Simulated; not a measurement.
# Cr2O2Cl2, PBE +U: a self-consistent calculation at fixed positions

Program: an electronic-structure code (development build), plane waves with its own PAW datasets. The cell is a known structure type with other elements put in, then strained and with its atoms displaced. It was generated, and needn't be a real material.

## Input

Lengths are in Å, energies in eV and positions fractional. Keys for the starting density, mixing and convergence are left out.

```yaml
crystal:
  lattice:
    - [3.718216, -0.083212, 0.009489]
    - [-0.06962, 2.956593, 0.037232]
    - [0.020536, 0.096306, 7.905232]
  atoms:
    - { symbol: Cr, position: [0.283155, 0.271419, 0.103923] }
    - { symbol: Cr, position: [0.767452, 0.716964, 0.904825] }
    - { symbol: O, position: [0.22185, 0.822354, 0.981804] }
    - { symbol: O, position: [0.7367, 0.25409, 0.058734] }
    - { symbol: Cl, position: [0.256145, 0.755347, 0.337445] }
    - { symbol: Cl, position: [0.767766, 0.304939, 0.680901] }
kpoints:
  mp_grid: { grid: [5, 6, 3], shift: [0.5, 0.5, 0.0] }
magnetization:
  spin_polarized: true
scf:
  occupations: { method: fermi_dirac }
hamiltonian:
  pseudopotentials: { kind: paw }
  xc: pbe
  hubbard: { projectors: atomic, sites: [{ species: Cr, l: d, u_eff: 4.57 }] }
total_charge: -2
basis:
  ecutwfc: 420
```

## Result

- Free energy: -10022.9334 eV per cell, -1670.4889 eV per atom (its zero depends on the PAW datasets)
- Energy extrapolated to zero smearing: -10022.9001 eV per cell
- Valence electrons: 56
- k-points at the start of the run: 45
- Spin: collinear
- Total spin moment of the cell: about 0.5 μB

Electrons near each atom are the smooth valence density's integral over a sphere (radii in Å: Cr 1.40, O 0.95, Cl 1.28). The spheres may overlap, only waves up to 11 Å⁻¹ are summed, and the values aren't ionic charges. The spin moments are the program's own, from other spheres that don't overlap.

| Atom | Electrons | Spin moment, μB |
|---|---|---|
| Cr 1 | 15.71 | -2.33 |
| Cr 2 | 14.92 | 2.78 |
| O 3 | 6.12 | 0.00 |
| O 4 | 6.06 | 0.02 |
| Cl 5 | 6.52 | -0.05 |
| Cl 6 | 6.57 | 0.04 |

Long-wave Fourier components of the smooth valence density, as its integral over the cell times exp(-iG·r), in electrons:

| h k l | d, Å | Re | Im |
|---|---|---|---|
| 0 0 1 | 7.903 | 26.3 | -1.67 |
| 0 0 2 | 3.952 | 10.4 | -2.03 |
| 1 0 0 | 3.715 | -0.25 | 0.23 |
| 1 0 1 | 3.370 | -17.1 | 3.37 |
| 1 0 -1 | 3.354 | 16.2 | -2.02 |
| 0 1 0 | 2.954 | -2.43 | -0.32 |
| 0 1 1 | 2.790 | -7.29 | -1.51 |
| 0 1 -1 | 2.744 | 6.64 | 0.80 |
| 1 0 2 | 2.715 | -7.60 | 2.16 |
| 1 0 -2 | 2.699 | 7.91 | -3.27 |
| 0 0 3 | 2.634 | 6.22 | -2.83 |
| 0 1 2 | 2.395 | -21.1 | 2.32 |
| 1 -1 0 | 2.366 | 4.14 | -6.29 |
| 0 1 -2 | 2.338 | 22.8 | 1.09 |

This state isn't known to be the ground state.
